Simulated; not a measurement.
# IrCd2Na3O5F, PBE: a self-consistent calculation at fixed positions

Program: an electronic-structure code (development build), plane waves with its own PAW datasets. The cell is a crystal's, with a point defect. It was generated, and needn't be a real material.

## Input

Lengths are in Å, energies in eV and positions fractional. Keys for the starting density, mixing and convergence are left out.

```yaml
crystal:
  lattice:
    - [2.77529, 4.941981, -0.004308]
    - [2.896567, -5.012183, -0.020791]
    - [1.967827, -0.033073, -5.33173]
  atoms:
    - { symbol: Ir, position: [0.001546, 0.996424, 0.983498] }
    - { symbol: Cd, position: [0.676798, 0.343634, 0.986918] }
    - { symbol: Cd, position: [0.346249, 0.681512, 0.997171] }
    - { symbol: Na, position: [0.503319, 0.497507, 0.494979] }
    - { symbol: Na, position: [0.820668, 0.154648, 0.498307] }
    - { symbol: Na, position: [0.171848, 0.83667, 0.489163] }
    - { symbol: O, position: [0.633245, 0.941226, 0.214561] }
    - { symbol: O, position: [0.062917, 0.360268, 0.797529] }
    - { symbol: O, position: [0.370535, 0.070144, 0.779681] }
    - { symbol: O, position: [0.953823, 0.638588, 0.210312] }
    - { symbol: O, position: [0.767028, 0.789251, 0.79195] }
    - { symbol: F, position: [0.210175, 0.203633, 0.204412] }
kpoints:
  mp_grid: { grid: [4, 4, 4], shift: [0.5, 0.0, 0.0] }
magnetization:
  spin_polarized: false
scf:
  occupations: { method: fermi_dirac }
  lower_state_search: "off"
hamiltonian:
  pseudopotentials: { kind: paw }
  xc: pbe
basis:
  ecutwfc: 420
```

## Result

- Free energy: -36548.9016 eV per cell, -3045.7418 eV per atom (its zero depends on the PAW datasets)
- Energy extrapolated to zero smearing: -36548.8009 eV per cell
- Valence electrons: 121
- k-points at the start of the run: 32
- Spin: not polarised

Electrons near each atom are the smooth valence density's integral over a sphere (radii in Å: Ir 1.40, Cd 1.40, Na 1.40, O 0.95, F 0.96). The spheres may overlap, only waves up to 11 Å⁻¹ are summed, and the values aren't ionic charges.

| Atom | Electrons |
|---|---|
| Ir 1 | 16.44 |
| Cd 2 | 18.78 |
| Cd 3 | 18.86 |
| Na 4 | 8.39 |
| Na 5 | 8.45 |
| Na 6 | 8.43 |
| O 7 | 5.62 |
| O 8 | 5.65 |
| O 9 | 5.66 |
| O 10 | 5.63 |
| O 11 | 5.70 |
| F 12 | 6.76 |

Long-wave Fourier components of the smooth valence density, as its integral over the cell times exp(-iG·r), in electrons:

| h k l | d, Å | Re | Im |
|---|---|---|---|
| 0 0 1 | 5.323 | 33.2 | 1.41 |
| 1 -1 0 | 4.976 | 0.68 | -0.15 |
| 0 1 0 | 4.729 | 3.90 | 0.56 |
| 1 0 0 | 4.644 | 0.62 | 0.28 |
| 0 1 1 | 4.260 | -0.20 | 0.80 |
| 1 0 1 | 4.188 | -2.21 | -0.53 |
| 1 -1 -1 | 3.641 | -2.18 | -0.05 |
| 1 -1 1 | 3.629 | -2.52 | 0.72 |
| 0 1 -1 | 3.087 | -5.17 | 0.96 |
| 1 0 -1 | 3.067 | -0.68 | 0.96 |
| 1 -2 0 | 2.842 | 15.2 | 3.72 |
| 1 1 1 | 2.800 | 12.9 | -3.05 |
| 2 -1 0 | 2.786 | 12.2 | -2.83 |
| 1 -2 -1 | 2.732 | 29.3 | -1.55 |

This state isn't known to be the ground state.
